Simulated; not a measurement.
# Sr2Ni2O4, PBE +U: a self-consistent calculation at fixed positions

Program: an electronic-structure code (development build), plane waves with its own PAW datasets. The cell is strained, with displaced atoms. It was generated, and needn't be a real material.

## Input

Lengths are in Å, energies in eV and positions fractional. Keys for the starting density, mixing and convergence are left out.

```yaml
crystal:
  lattice:
    - [3.556937, -0.013655, -0.005384]
    - [1.809665, -8.291039, -0.031112]
    - [0.005886, -0.013601, -3.828129]
  atoms:
    - { symbol: Sr, position: [0.331655, 0.324689, 0.764366] }
    - { symbol: Sr, position: [0.694526, 0.669234, 0.279906] }
    - { symbol: Ni, position: [0.075616, 0.878105, 0.697922], spin: 2.0 }
    - { symbol: Ni, position: [0.983382, 0.122732, 0.253891], spin: 2.0 }
    - { symbol: O, position: [0.923962, 0.107708, 0.770265] }
    - { symbol: O, position: [0.032619, 0.893139, 0.21072] }
    - { symbol: O, position: [0.156377, 0.661422, 0.745716] }
    - { symbol: O, position: [0.825967, 0.35243, 0.205416] }
kpoints:
  mp_grid: { grid: [5, 2, 5], shift: [0.5, 0.0, 0.0] }
magnetization:
  spin_polarized: true
scf:
  occupations: { method: fermi_dirac }
hamiltonian:
  pseudopotentials: { kind: paw }
  xc: pbe
  hubbard:
    projectors: all-electron-ortho-atomic
    sites: [{ species: Ni, l: d, u: 2.72, j: 0.77 }]
basis:
  ecutwfc: 420
```

## Result

- Free energy: -21039.6261 eV per cell, -2629.9533 eV per atom (its zero depends on the PAW datasets)
- Energy extrapolated to zero smearing: -21039.6209 eV per cell
- Valence electrons: 80
- k-points at the start of the run: 26
- Spin: collinear
- Total spin moment of the cell: about 0.0 μB

Electrons near each atom are the smooth valence density's integral over a sphere (radii in Å: Sr 1.40, Ni 1.38, O 0.95). The spheres may overlap, only waves up to 11 Å⁻¹ are summed, and the values aren't ionic charges. The spin moments are the program's own, from other spheres that don't overlap.

| Atom | Electrons | Spin moment, μB |
|---|---|---|
| Sr 1 | 8.16 | 0.00 |
| Sr 2 | 8.15 | 0.00 |
| Ni 3 | 18.42 | 0.01 |
| Ni 4 | 18.19 | 0.00 |
| O 5 | 5.71 | 0.00 |
| O 6 | 5.70 | 0.01 |
| O 7 | 5.68 | -0.01 |
| O 8 | 5.65 | -0.01 |

Long-wave Fourier components of the smooth valence density, as its integral over the cell times exp(-iG·r), in electrons:

| h k l | d, Å | Re | Im |
|---|---|---|---|
| 0 1 0 | 8.284 | 19.0 | 0.04 |
| 0 2 0 | 4.142 | -7.67 | 0.05 |
| 0 0 1 | 3.828 | -2.56 | -0.39 |
| 0 1 1 | 3.484 | -14.5 | -5.20 |
| 1 1 0 | 3.483 | 31.6 | -3.07 |
| 1 0 0 | 3.472 | 36.5 | -3.14 |
| 0 1 -1 | 3.466 | 9.25 | -5.12 |
| 1 2 0 | 3.001 | 13.3 | -1.11 |
| 1 -1 0 | 2.980 | 17.7 | -3.54 |
| 0 2 1 | 2.821 | -16.3 | -2.13 |
| 0 2 -1 | 2.802 | 16.5 | -0.18 |
| 0 3 0 | 2.761 | -4.43 | -0.43 |
| 1 1 1 | 2.582 | -23.8 | 1.35 |
| 1 0 1 | 2.574 | 15.8 | -0.33 |

This state isn't known to be the ground state.
